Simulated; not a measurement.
# IrBaO3, PBEsol: a self-consistent calculation at fixed positions

Program: an electronic-structure code (development build), plane waves with its own PAW datasets. The cell matches entry 2002425 of the Crystallography Open Database, at 1.026 times its volume per atom.

## Input

Lengths are in Å, energies in eV and positions fractional. Keys for the starting density, mixing and convergence are left out.

```yaml
crystal:
  lattice:
    - [4.13567481, 0.0, 0.0]
    - [0.0, 4.13567481, 0.0]
    - [0.0, 0.0, 4.13567481]
  atoms:
    - { symbol: Ir, position: [0.0, 0.0, 0.0] }
    - { symbol: Ba, position: [0.5, 0.5, 0.5] }
    - { symbol: O, position: [0.5, 0.0, 0.0] }
    - { symbol: O, position: [0.0, 0.5, 0.0] }
    - { symbol: O, position: [0.0, 0.0, 0.5] }
kpoints:
  mp_grid: { grid: [4, 4, 4], shift: [0.0, 0.0, 0.0] }
magnetization:
  spin_polarized: false
scf:
  occupations: { method: fermi_dirac }
  lower_state_search: "off"
hamiltonian:
  pseudopotentials: { kind: paw }
  xc: pbesol
basis:
  ecutwfc: 420
```

## Result

- Free energy: -19344.2596 eV per cell, -3868.8519 eV per atom (its zero depends on the PAW datasets)
- Energy extrapolated to zero smearing: -19344.1817 eV per cell
- Valence electrons: 45
- k-points at the start of the run: 10
- Spin: not polarised

Electrons near each atom are the smooth valence density's integral over a sphere (radii in Å: Ir 1.40, Ba 1.40, O 0.95). The spheres may overlap, only waves up to 11 Å⁻¹ are summed, and the values aren't ionic charges.

| Atom | Electrons |
|---|---|
| Ir 1 | 16.05 |
| Ba 2 | 7.37 |
| O 3 | 5.62 |
| O 4 | 5.62 |
| O 5 | 5.62 |

Long-wave Fourier components of the smooth valence density, as its integral over the cell times exp(-iG·r), in electrons:

| h k l | d, Å | Re | Im |
|---|---|---|---|
| 0 0 1 | 4.136 | 12.1 | 0.00 |
| 0 1 0 | 4.136 | 12.1 | 0.00 |
| 1 0 0 | 4.136 | 12.1 | 0.00 |
| 0 1 1 | 2.924 | 8.37 | 0.00 |
| 0 1 -1 | 2.924 | 8.37 | 0.00 |
| 1 0 1 | 2.924 | 8.37 | 0.00 |
| 1 0 -1 | 2.924 | 8.37 | 0.00 |
| 1 1 0 | 2.924 | 8.37 | 0.00 |
| 1 -1 0 | 2.924 | 8.37 | 0.00 |
| 1 1 1 | 2.388 | -5.50 | 0.00 |
| 1 1 -1 | 2.388 | -5.50 | 0.00 |
| 1 -1 1 | 2.388 | -5.50 | 0.00 |
| 1 -1 -1 | 2.388 | -5.50 | 0.00 |
| 0 0 2 | 2.068 | 16.4 | 0.00 |

This state isn't known to be the ground state.
